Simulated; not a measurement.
# Cl2H2Ca2, PBE: a self-consistent calculation at fixed positions

Program: an electronic-structure code (development build), plane waves with its own PAW datasets. The cell matches entry 1534948 of the Crystallography Open Database, at 1.022 times its volume per atom.

## Input

Lengths are in Å, energies in eV and positions fractional. Keys for the starting density, mixing and convergence are left out.

```yaml
crystal:
  lattice:
    - [3.872516, 0.0, 0.0]
    - [0.0, 3.872516, 0.0]
    - [0.0, 0.0, 6.887719]
  atoms:
    - { symbol: Cl, position: [0.25, 0.25, 0.6495] }
    - { symbol: Cl, position: [0.75, 0.75, 0.3505] }
    - { symbol: H, position: [0.75, 0.25, 0.0] }
    - { symbol: H, position: [0.25, 0.75, 0.0] }
    - { symbol: Ca, position: [0.25, 0.25, 0.1949] }
    - { symbol: Ca, position: [0.75, 0.75, 0.8051] }
kpoints:
  mp_grid: { grid: [5, 5, 3], shift: [0.0, 0.0, 0.0] }
magnetization:
  spin_polarized: false
scf:
  occupations: { method: gaussian, width: 0.0469 }
  lower_state_search: "off"
hamiltonian:
  pseudopotentials: { kind: paw }
  xc: pbe
basis:
  ecutwfc: 420
```

## Result

- Free energy: -5833.4888 eV per cell, -972.2481 eV per atom (its zero depends on the PAW datasets)
- Energy extrapolated to zero smearing: -5833.4888 eV per cell
- Valence electrons: 36
- k-points at the start of the run: 12
- Spin: not polarised

Electrons near each atom are the smooth valence density's integral over a sphere (radii in Å: Cl 1.28, H 0.66, Ca 1.40). The spheres may overlap, only waves up to 11 Å⁻¹ are summed, and the values aren't ionic charges.

| Atom | Electrons |
|---|---|
| Cl 1 | 6.25 |
| Cl 2 | 6.25 |
| H 3 | 0.66 |
| H 4 | 0.66 |
| Ca 5 | 8.38 |
| Ca 6 | 8.38 |

Long-wave Fourier components of the smooth valence density, as its integral over the cell times exp(-iG·r), in electrons:

| h k l | d, Å | Re | Im |
|---|---|---|---|
| 0 0 1 | 6.888 | 0.57 | 0.00 |
| 0 0 2 | 3.444 | -10.3 | 0.00 |
| 0 1 1 | 3.376 | -4.86 | 0.00 |
| 0 1 -1 | 3.376 | 4.86 | 0.00 |
| 1 0 1 | 3.376 | -4.86 | 0.00 |
| 1 0 -1 | 3.376 | 4.86 | 0.00 |
| 1 1 0 | 2.738 | -15.0 | 0.00 |
| 1 -1 0 | 2.738 | 15.0 | 0.00 |
| 0 1 2 | 2.573 | -11.5 | 0.00 |
| 0 1 -2 | 2.573 | 11.5 | 0.00 |
| 1 0 2 | 2.573 | -11.5 | 0.00 |
| 1 0 -2 | 2.573 | 11.5 | 0.00 |
| 1 1 1 | 2.545 | 1.27 | 0.00 |
| 1 1 -1 | 2.545 | 1.27 | 0.00 |

This state isn't known to be the ground state.
